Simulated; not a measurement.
# As2Pt2Ca2, PBE: a self-consistent calculation at fixed positions

Program: an electronic-structure code (development build), plane waves with its own PAW datasets. The cell is a known structure type with other elements put in, at an estimated volume. It was generated, and needn't be a real material.

## Input

Lengths are in Å, energies in eV and positions fractional. Keys for the starting density, mixing and convergence are left out.

```yaml
crystal:
  lattice:
    - [3.806187, 0.0, 0.0]
    - [0.0, 3.806187, 0.0]
    - [0.0, 0.0, 8.003414]
  atoms:
    - { symbol: As, position: [0.0, 0.0, 0.0] }
    - { symbol: As, position: [0.5, 0.5, 0.0] }
    - { symbol: Pt, position: [0.5, 0.0, 0.6315] }
    - { symbol: Pt, position: [0.0, 0.5, 0.3685] }
    - { symbol: Ca, position: [0.5, 0.0, 0.2696] }
    - { symbol: Ca, position: [0.0, 0.5, 0.7304] }
kpoints:
  mp_grid: { grid: [5, 5, 3], shift: [0.0, 0.0, 0.0] }
magnetization:
  spin_polarized: false
scf:
  occupations: { method: fermi_dirac, width: 0.0184 }
  lower_state_search: "off"
hamiltonian:
  pseudopotentials: { kind: paw }
  xc: pbe
basis:
  ecutwfc: 420
```

## Result

- Free energy: -38392.5695 eV per cell, -6398.7616 eV per atom (its zero depends on the PAW datasets)
- Energy extrapolated to zero smearing: -38392.5662 eV per cell
- Valence electrons: 86
- k-points at the start of the run: 12
- Spin: not polarised

Electrons near each atom are the smooth valence density's integral over a sphere (radii in Å: As 1.40, Pt 1.40, Ca 1.40). The spheres may overlap, only waves up to 11 Å⁻¹ are summed, and the values aren't ionic charges.

| Atom | Electrons |
|---|---|
| As 1 | 14.09 |
| As 2 | 14.09 |
| Pt 3 | 16.88 |
| Pt 4 | 16.88 |
| Ca 5 | 8.81 |
| Ca 6 | 8.81 |

Long-wave Fourier components of the smooth valence density, as its integral over the cell times exp(-iG·r), in electrons:

| h k l | d, Å | Re | Im |
|---|---|---|---|
| 0 0 1 | 8.003 | 3.13 | 0.00 |
| 0 0 2 | 4.002 | 7.64 | 0.00 |
| 0 1 1 | 3.437 | 0.00 | 5.49 |
| 0 1 -1 | 3.437 | 0.00 | -5.49 |
| 1 0 1 | 3.437 | 0.00 | -5.49 |
| 1 0 -1 | 3.437 | 0.00 | 5.49 |
| 0 1 2 | 2.758 | 0.00 | -17.4 |
| 0 1 -2 | 2.758 | 0.00 | 17.4 |
| 1 0 2 | 2.758 | 0.00 | 17.4 |
| 1 0 -2 | 2.758 | 0.00 | -17.4 |
| 1 1 0 | 2.691 | -11.1 | 0.00 |
| 1 -1 0 | 2.691 | -11.1 | 0.00 |
| 0 0 3 | 2.668 | 37.2 | 0.00 |
| 1 1 1 | 2.551 | 31.4 | 0.00 |

This state isn't known to be the ground state.
